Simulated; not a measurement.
# Fe3As3Mn3, a composed functional: a self-consistent calculation at fixed positions

Program: an electronic-structure code (development build), plane waves with its own PAW datasets. The cell is a slab in vacuum. It was generated, and needn't be a real material.

## Input

Lengths are in Å, energies in eV and positions fractional. Keys for the starting density, mixing and convergence are left out.

```yaml
crystal:
  lattice:
    - [3.558257, 0.0, 0.0]
    - [-0.138437, 6.312636, 0.0]
    - [0.0, 0.0, 21.10976172]
  atoms:
    - { symbol: Fe, position: [0.959081, 0.676866, 0.59191664], spin: 4.0 }
    - { symbol: Fe, position: [0.983262, 0.315491, 0.53145373], spin: 4.0 }
    - { symbol: Fe, position: [0.021394, 0.795899, 0.40265732], spin: 4.0 }
    - { symbol: As, position: [0.973337, 0.931997, 0.50892668] }
    - { symbol: As, position: [0.015374, 0.429628, 0.42319774] }
    - { symbol: As, position: [0.516338, 0.444945, 0.59734268] }
    - { symbol: Mn, position: [0.49558, 0.040259, 0.58712284], spin: 4.5 }
    - { symbol: Mn, position: [0.500408, 0.145958, 0.43868944], spin: 4.5 }
    - { symbol: Mn, position: [0.48509, 0.642432, 0.48982354], spin: 4.5 }
kpoints:
  mp_grid: { grid: [5, 3, 1], shift: [0.5, 0.0, 0.0] }
magnetization:
  spin_polarized: true
scf:
  occupations: { method: fermi_dirac }
hamiltonian:
  pseudopotentials: { kind: paw }
  xc: { exchange: { slater: 0.43, pbe: 0.57 }, correlation: lyp }
efield:
  axis: 3
  dipole_correction: true
basis:
  ecutwfc: 420
```

## Result

- Free energy: -39328.1454 eV per cell, -4369.7939 eV per atom (its zero depends on the PAW datasets)
- Energy extrapolated to zero smearing: -39327.9847 eV per cell
- Valence electrons: 138
- k-points at the start of the run: 8
- Spin: collinear
- Total spin moment of the cell: about 16.1 μB

Electrons near each atom are the smooth valence density's integral over a sphere (radii in Å: Fe 1.40, As 1.40, Mn 1.40). The spheres may overlap, only waves up to 11 Å⁻¹ are summed, and the values aren't ionic charges. The spin moments are the program's own, from other spheres that don't overlap.

| Atom | Electrons | Spin moment, μB |
|---|---|---|
| Fe 1 | 15.86 | 1.87 |
| Fe 2 | 15.94 | 1.57 |
| Fe 3 | 15.38 | 2.55 |
| As 4 | 14.51 | -0.07 |
| As 5 | 14.28 | -0.08 |
| As 6 | 14.52 | -0.04 |
| Mn 7 | 14.22 | 3.33 |
| Mn 8 | 14.20 | 3.25 |
| Mn 9 | 14.46 | 2.83 |

Long-wave Fourier components of the smooth valence density, as its integral over the cell times exp(-iG·r), in electrons:

| h k l | d, Å | Re | Im |
|---|---|---|---|
| 0 0 1 | 21.110 | -123 | 6.34 |
| 0 0 2 | 10.555 | 84.7 | -9.83 |
| 0 0 3 | 7.037 | -36.1 | 9.08 |
| 0 1 0 | 6.313 | -7.99 | 5.36 |
| 0 1 1 | 6.048 | 7.82 | -7.43 |
| 0 1 -1 | 6.048 | 4.85 | 0.04 |
| 0 1 2 | 5.418 | -4.18 | 5.16 |
| 0 1 -2 | 5.418 | -0.06 | -5.83 |
| 0 0 4 | 5.277 | -6.69 | -4.80 |
| 0 1 3 | 4.699 | -1.37 | -0.04 |
| 0 1 -3 | 4.699 | -4.19 | 8.79 |
| 0 0 5 | 4.222 | 32.0 | -0.76 |
| 0 1 4 | 4.049 | 6.26 | -4.76 |
| 0 1 -4 | 4.049 | 6.41 | -6.92 |

This state isn't known to be the ground state.
